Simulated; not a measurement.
# Si6Ag4Li6, PBE: a self-consistent calculation at fixed positions

Program: an electronic-structure code (development build), plane waves with its own PAW datasets. The cell is disordered. It was generated, and needn't be a real material.

## Input

Lengths are in Å, energies in eV and positions fractional. Keys for the starting density, mixing and convergence are left out.

```yaml
crystal:
  lattice:
    - [7.268935, -0.884516, 0.307017]
    - [-0.104592, 5.671931, -0.029147]
    - [-0.327848, 0.60237, 5.532193]
  atoms:
    - { symbol: Si, position: [0.515661, 0.973375, 0.486702] }
    - { symbol: Si, position: [0.823121, 0.573008, 0.144773] }
    - { symbol: Si, position: [0.782342, 0.819076, 0.473605] }
    - { symbol: Si, position: [0.536427, 0.386982, 0.199138] }
    - { symbol: Ag, position: [0.253039, 0.66941, 0.497077] }
    - { symbol: Ag, position: [0.955941, 0.988097, 0.100406] }
    - { symbol: Ag, position: [0.182217, 0.346758, 0.876894] }
    - { symbol: Ag, position: [0.245321, 0.165821, 0.32863] }
    - { symbol: Li, position: [0.746374, 0.110758, 0.752699] }
    - { symbol: Li, position: [0.926758, 0.482028, 0.589604] }
    - { symbol: Li, position: [0.475526, 0.315325, 0.641136] }
    - { symbol: Li, position: [0.609196, 0.912883, 0.122017] }
    - { symbol: Si, position: [0.208633, 0.751685, 0.060827] }
    - { symbol: Si, position: [0.777157, 0.206194, 0.337876] }
    - { symbol: Li, position: [0.057909, 0.948877, 0.679322] }
    - { symbol: Li, position: [0.478187, 0.648194, 0.854633] }
kpoints:
  mp_grid: { grid: [3, 3, 3], shift: [0.5, 0.5, 0.0] }
magnetization:
  spin_polarized: false
scf:
  occupations: { method: fermi_dirac }
  lower_state_search: "off"
hamiltonian:
  pseudopotentials: { kind: paw }
  xc: pbe
basis:
  ecutwfc: 420
```

## Result

- Free energy: -35399.1687 eV per cell, -2212.4480 eV per atom (its zero depends on the PAW datasets)
- Energy extrapolated to zero smearing: -35399.0928 eV per cell
- Valence electrons: 118
- k-points at the start of the run: 14
- Spin: not polarised

Electrons near each atom are the smooth valence density's integral over a sphere (radii in Å: Si 1.40, Ag 1.40, Li 1.40). The spheres may overlap, only waves up to 11 Å⁻¹ are summed, and the values aren't ionic charges.

| Atom | Electrons |
|---|---|
| Si 1 | 3.90 |
| Si 2 | 3.70 |
| Si 3 | 3.81 |
| Si 4 | 3.68 |
| Ag 5 | 18.31 |
| Ag 6 | 18.58 |
| Ag 7 | 18.23 |
| Ag 8 | 18.34 |
| Li 9 | 3.28 |
| Li 10 | 3.18 |
| Li 11 | 3.16 |
| Li 12 | 3.43 |
| Si 13 | 3.28 |
| Si 14 | 4.18 |
| Li 15 | 3.16 |
| Li 16 | 3.17 |

Long-wave Fourier components of the smooth valence density, as its integral over the cell times exp(-iG·r), in electrons:

| h k l | d, Å | Re | Im |
|---|---|---|---|
| 1 0 0 | 7.257 | 18.9 | -35.3 |
| 0 1 0 | 5.589 | 9.02 | -9.88 |
| 0 0 1 | 5.544 | -2.47 | -13.8 |
| 1 -1 0 | 4.754 | 20.5 | 16.3 |
| 1 0 -1 | 4.439 | 13.4 | 15.7 |
| 1 0 1 | 4.373 | 16.2 | 9.38 |
| 1 1 0 | 4.161 | 1.96 | 9.96 |
| 0 1 1 | 4.151 | 5.80 | -30.9 |
| 1 -1 -1 | 3.793 | 37.2 | 21.0 |
| 0 1 -1 | 3.751 | 8.12 | 8.56 |
| 2 0 0 | 3.628 | -23.0 | -3.53 |
| 1 -1 1 | 3.449 | 9.26 | -2.71 |
| 1 1 1 | 3.439 | -9.25 | -3.06 |
| 2 -1 0 | 3.253 | 21.9 | -0.94 |

This state isn't known to be the ground state.
